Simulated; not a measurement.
# Ge4Te4Zr4, r2SCAN: a self-consistent calculation at fixed positions

Program: an electronic-structure code (development build), plane waves with its own PAW datasets. The cell is a crystal's, with a point defect. It was generated, and needn't be a real material.

## Input

Lengths are in Å, energies in eV and positions fractional. Keys for the starting density, mixing and convergence are left out.

```yaml
crystal:
  lattice:
    - [7.681496, -0.210227, -0.022574]
    - [-0.105113, 3.873192, 0.010913]
    - [3.815643, -0.08084, 8.414656]
  atoms:
    - { symbol: Ge, position: [0.996546, 0.964748, 0.984662] }
    - { symbol: Ge, position: [0.503329, 0.09065, 0.00806] }
    - { symbol: Te, position: [0.271463, 0.482678, 0.976955] }
    - { symbol: Ge, position: [0.768897, 0.503441, 0.966261] }
    - { symbol: Te, position: [0.217064, 0.4747, 0.613951] }
    - { symbol: Ge, position: [0.677385, 0.452234, 0.67539] }
    - { symbol: Te, position: [0.087666, 0.961115, 0.368751] }
    - { symbol: Te, position: [0.527825, 0.98671, 0.36967] }
    - { symbol: Zr, position: [0.38096, 0.433594, 0.25367] }
    - { symbol: Zr, position: [0.855354, 0.504162, 0.25145] }
    - { symbol: Zr, position: [0.386753, 0.991553, 0.730054] }
    - { symbol: Zr, position: [0.829813, 0.989687, 0.766725] }
kpoints:
  mp_grid: { grid: [3, 5, 2], shift: [0.5, 0.0, 0.0] }
magnetization:
  spin_polarized: false
scf:
  occupations: { method: fermi_dirac, width: 0.0173 }
  lower_state_search: "off"
hamiltonian:
  pseudopotentials: { kind: paw }
  xc: r2scan
basis:
  ecutwfc: 500
```

## Result

- Free energy: -61975.0729 eV per cell, -5164.5894 eV per atom (its zero depends on the PAW datasets)
- Energy extrapolated to zero smearing: -61975.0711 eV per cell
- Valence electrons: 168
- k-points at the start of the run: 16
- Spin: not polarised

Electrons near each atom are the smooth valence density's integral over a sphere (radii in Å: Ge 1.40, Te 1.40, Zr 1.40). The spheres may overlap, only waves up to 11 Å⁻¹ are summed, and the values aren't ionic charges.

| Atom | Electrons |
|---|---|
| Ge 1 | 13.12 |
| Ge 2 | 13.45 |
| Te 3 | 14.37 |
| Ge 4 | 13.35 |
| Te 5 | 14.35 |
| Ge 6 | 13.22 |
| Te 7 | 14.32 |
| Te 8 | 14.43 |
| Zr 9 | 10.39 |
| Zr 10 | 9.88 |
| Zr 11 | 10.19 |
| Zr 12 | 10.34 |

Long-wave Fourier components of the smooth valence density, as the integral over the cell of the density times exp(-iG·r), in electrons:

| h k l | d, Å | Re | Im |
|---|---|---|---|
| 0 0 1 | 8.426 | 16.1 | 5.32 |
| 1 0 0 | 6.998 | -9.12 | -4.58 |
| 1 0 1 | 6.968 | -3.92 | 8.22 |
| 1 0 -1 | 4.545 | 9.01 | 10.0 |
| 1 0 2 | 4.520 | 3.00 | -5.10 |
| 0 0 2 | 4.213 | 5.39 | 11.9 |
| 0 1 0 | 3.869 | -0.91 | -7.90 |
| 2 0 1 | 3.836 | 0.85 | -7.51 |
| 0 1 1 | 3.523 | -0.75 | -11.2 |
| 0 1 -1 | 3.509 | -5.83 | 3.48 |
| 2 0 0 | 3.499 | -4.80 | 5.84 |
| 2 0 2 | 3.484 | 7.20 | 6.73 |
| 1 -1 0 | 3.463 | 1.90 | -14.1 |
| 1 -1 1 | 3.452 | -0.19 | -6.11 |

This state isn't known to be the ground state.
